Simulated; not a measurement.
# Ge3Ag4Ba2, r2SCAN: a self-consistent calculation at fixed positions

Program: an electronic-structure code (development build), plane waves with its own PAW datasets. The cell is a crystal's, with a point defect. It was generated, and needn't be a real material.

## Input

Lengths are in Å, energies in eV and positions fractional. Keys for the starting density, mixing and convergence are left out.

```yaml
crystal:
  lattice:
    - [-2.34075, 2.360647, 5.348428]
    - [4.573781, -0.033048, -0.031992]
    - [2.274654, 6.93284, -5.312866]
  atoms:
    - { symbol: Ge, position: [0.063624, 0.367837, 0.31284] }
    - { symbol: Ge, position: [0.482306, 0.648757, 0.215099] }
    - { symbol: Ge, position: [0.916435, 0.644528, 0.649079] }
    - { symbol: Ag, position: [0.127401, 0.268095, 0.626583] }
    - { symbol: Ag, position: [0.611431, 0.274727, 0.119294] }
    - { symbol: Ag, position: [0.382259, 0.783065, 0.877675] }
    - { symbol: Ag, position: [0.882858, 0.79673, 0.377016] }
    - { symbol: Ba, position: [0.998643, 0.987677, 0.988684] }
    - { symbol: Ba, position: [0.489523, 0.996293, 0.505791] }
kpoints:
  mp_grid: { grid: [3, 4, 2], shift: [0.0, 0.0, 0.5] }
magnetization:
  spin_polarized: false
scf:
  occupations: { method: fermi_dirac }
  lower_state_search: "off"
hamiltonian:
  pseudopotentials: { kind: paw }
  xc: r2scan
basis:
  ecutwfc: 500
```

## Result

- Free energy: -55254.8050 eV per cell, -6139.4228 eV per atom (its zero depends on the PAW datasets)
- Energy extrapolated to zero smearing: -55254.7233 eV per cell
- Valence electrons: 138
- k-points at the start of the run: 12
- Spin: not polarised

Electrons near each atom are the smooth valence density's integral over a sphere (radii in Å: Ge 1.40, Ag 1.40, Ba 1.40). The spheres may overlap, only waves up to 11 Å⁻¹ are summed, and the values aren't ionic charges.

| Atom | Electrons |
|---|---|
| Ge 1 | 12.94 |
| Ge 2 | 13.00 |
| Ge 3 | 13.01 |
| Ag 4 | 18.15 |
| Ag 5 | 18.12 |
| Ag 6 | 17.96 |
| Ag 7 | 18.37 |
| Ba 8 | 7.35 |
| Ba 9 | 7.37 |

Long-wave Fourier components of the smooth valence density, as its integral over the cell times exp(-iG·r), in electrons:

| h k l | d, Å | Re | Im |
|---|---|---|---|
| 0 0 1 | 8.493 | -9.48 | -13.0 |
| 1 0 0 | 5.661 | 8.69 | -1.73 |
| 1 0 -1 | 5.323 | -55.2 | -11.5 |
| 1 0 1 | 4.270 | -14.7 | 7.94 |
| 0 0 2 | 4.247 | -9.21 | -7.26 |
| 1 -1 -1 | 4.223 | -15.9 | 7.30 |
| 0 1 0 | 4.181 | -7.12 | 9.54 |
| 1 -1 0 | 4.063 | 2.75 | 8.28 |
| 0 1 1 | 4.000 | -1.47 | 7.89 |
| 1 0 -2 | 3.860 | -8.10 | -1.74 |
| 1 -1 -2 | 3.551 | 12.5 | -10.2 |
| 0 1 -1 | 3.543 | 9.19 | -7.43 |
| 1 -1 1 | 3.283 | -15.9 | -8.63 |
| 0 1 2 | 3.236 | -15.9 | 10.1 |

This state isn't known to be the ground state.
